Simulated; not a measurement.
# La2Au4, r2SCAN: a self-consistent calculation at fixed positions

Program: an electronic-structure code (development build), plane waves with its own PAW datasets. The cell is a known structure type with other elements put in, then strained and with its atoms displaced. It was generated, and needn't be a real material.

## Input

Lengths are in Å, energies in eV and positions fractional. Keys for the starting density, mixing and convergence are left out.

```yaml
crystal:
  lattice:
    - [-0.016578, 3.974875, 4.020179]
    - [4.008247, 0.082456, 3.921146]
    - [4.106563, 3.974158, -0.015861]
  atoms:
    - { symbol: La, position: [0.007094, 0.010453, 0.015428] }
    - { symbol: La, position: [0.198943, 0.238307, 0.309729] }
    - { symbol: Au, position: [0.601257, 0.665932, 0.593017] }
    - { symbol: Au, position: [0.127397, 0.607402, 0.651719] }
    - { symbol: Au, position: [0.63408, 0.617709, 0.13498] }
    - { symbol: Au, position: [0.601823, 0.127678, 0.639923] }
kpoints:
  mp_grid: { grid: [4, 4, 4], shift: [0.5, 0.5, 0.5] }
magnetization:
  spin_polarized: false
scf:
  occupations: { method: cold, width: 0.2167 }
  lower_state_search: "off"
hamiltonian:
  pseudopotentials: { kind: paw }
  xc: r2scan
basis:
  ecutwfc: 500
```

## Result

- Free energy: -65186.3031 eV per cell, -10864.3839 eV per atom (its zero depends on the PAW datasets)
- Energy extrapolated to zero smearing: -65186.2950 eV per cell
- Valence electrons: 98
- k-points at the start of the run: 32
- Spin: not polarised

Electrons near each atom are the smooth valence density's integral over a sphere (radii in Å: La 1.40, Au 1.40). The spheres may overlap, only waves up to 11 Å⁻¹ are summed, and the values aren't ionic charges.

| Atom | Electrons |
|---|---|
| La 1 | 8.27 |
| La 2 | 8.30 |
| Au 3 | 18.03 |
| Au 4 | 18.02 |
| Au 5 | 18.01 |
| Au 6 | 18.02 |

Long-wave Fourier components of the smooth valence density, as its integral over the cell times exp(-iG·r), in electrons:

| h k l | d, Å | Re | Im |
|---|---|---|---|
| 1 0 0 | 4.653 | -15.2 | 12.0 |
| 0 0 1 | 4.650 | -17.1 | 14.3 |
| 1 1 1 | 4.629 | -17.4 | -14.1 |
| 0 1 0 | 4.501 | -13.0 | 14.9 |
| 0 1 1 | 4.064 | 0.37 | 0.79 |
| 1 1 0 | 3.977 | -4.54 | -3.06 |
| 1 0 1 | 3.932 | 9.88 | 0.05 |
| 1 0 -1 | 2.884 | 6.21 | 2.86 |
| 1 1 2 | 2.856 | 6.94 | -7.40 |
| 2 1 1 | 2.826 | 6.80 | -0.86 |
| 1 2 1 | 2.802 | 6.87 | 1.16 |
| 1 -1 0 | 2.797 | 6.09 | 3.73 |
| 0 1 -1 | 2.767 | 4.91 | -2.29 |
| 0 1 2 | 2.467 | 17.4 | 15.1 |

This state isn't known to be the ground state.
